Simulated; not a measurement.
# Br4Cr2, a composed functional: a self-consistent calculation at fixed positions

Program: an electronic-structure code (development build), plane waves with its own PAW datasets. The cell is a known structure type with other elements put in, at an estimated volume. It was generated, and needn't be a real material.

## Input

Lengths are in Å, energies in eV and positions fractional. Keys for the starting density, mixing and convergence are left out.

```yaml
crystal:
  lattice:
    - [0.0, 0.0, 5.672583]
    - [5.735528, 0.0, 0.0]
    - [2.867764, 5.321506, -2.836292]
  atoms:
    - { symbol: Br, position: [0.11171, 0.09529, 0.22342], spin: 0.0 }
    - { symbol: Br, position: [0.88829, 0.90471, 0.77658], spin: 0.0 }
    - { symbol: Br, position: [0.38829, 0.31871, 0.77658], spin: 0.0 }
    - { symbol: Br, position: [0.61171, 0.68129, 0.22342], spin: 0.0 }
    - { symbol: Cr, position: [0.25, 0.0, 0.0], spin: 3.0 }
    - { symbol: Cr, position: [0.75, 0.0, 0.0], spin: 3.0 }
kpoints:
  mp_grid: { grid: [4, 4, 4], shift: [0, 0, 0] }
magnetization:
  spin_polarized: true
scf:
  occupations: { method: fermi_dirac, width: 0.0677 }
hamiltonian:
  pseudopotentials: { kind: paw }
  xc:
    exchange: pbe
    correlation: pbe
    exx: { coeff: 0.246, omega: 0.301 }
basis:
  ecutwfc: 420
```

## Result

- Free energy: -17894.9130 eV per cell, -2982.4855 eV per atom (its zero depends on the PAW datasets)
- Energy extrapolated to zero smearing: -17894.9130 eV per cell
- Valence electrons: 56
- k-points at the start of the run: 18
- Spin: collinear
- Total spin moment of the cell: about 0.0 μB

Electrons near each atom are the smooth valence density's integral over a sphere (radii in Å: Br 1.40, Cr 1.40). The spheres may overlap, only waves up to 11 Å⁻¹ are summed, and the values aren't ionic charges. The spin moments are the program's own, from other spheres that don't overlap.

| Atom | Electrons | Spin moment, μB |
|---|---|---|
| Br 1 | 6.45 | 0.00 |
| Br 2 | 6.45 | 0.00 |
| Br 3 | 6.45 | 0.00 |
| Br 4 | 6.45 | 0.00 |
| Cr 5 | 14.18 | 2.81 |
| Cr 6 | 14.18 | -2.81 |

Long-wave Fourier components of the smooth valence density, as its integral over the cell times exp(-iG·r), in electrons:

| h k l | d, Å | Re | Im |
|---|---|---|---|
| 0 0 1 | 5.322 | 27.6 | 0.00 |
| 0 1 0 | 5.049 | 27.9 | 0.00 |
| 0 1 1 | 5.049 | 27.9 | 0.00 |
| 1 1 1 | 3.214 | -12.3 | 0.07 |
| 1 -1 0 | 3.214 | 12.3 | -0.07 |
| 1 1 -1 | 3.214 | 12.3 | -0.07 |
| 1 -1 -2 | 3.214 | -12.3 | 0.07 |
| 0 1 2 | 3.017 | 17.3 | 0.00 |
| 0 1 -1 | 3.017 | 17.3 | 0.00 |
| 0 2 1 | 2.868 | 9.45 | 0.00 |
| 2 0 -1 | 2.836 | -7.90 | 0.17 |
| 0 0 2 | 2.661 | 9.10 | 0.00 |
| 0 2 0 | 2.525 | 15.5 | 0.00 |
| 0 2 2 | 2.525 | 15.5 | 0.00 |

This state isn't known to be the ground state.
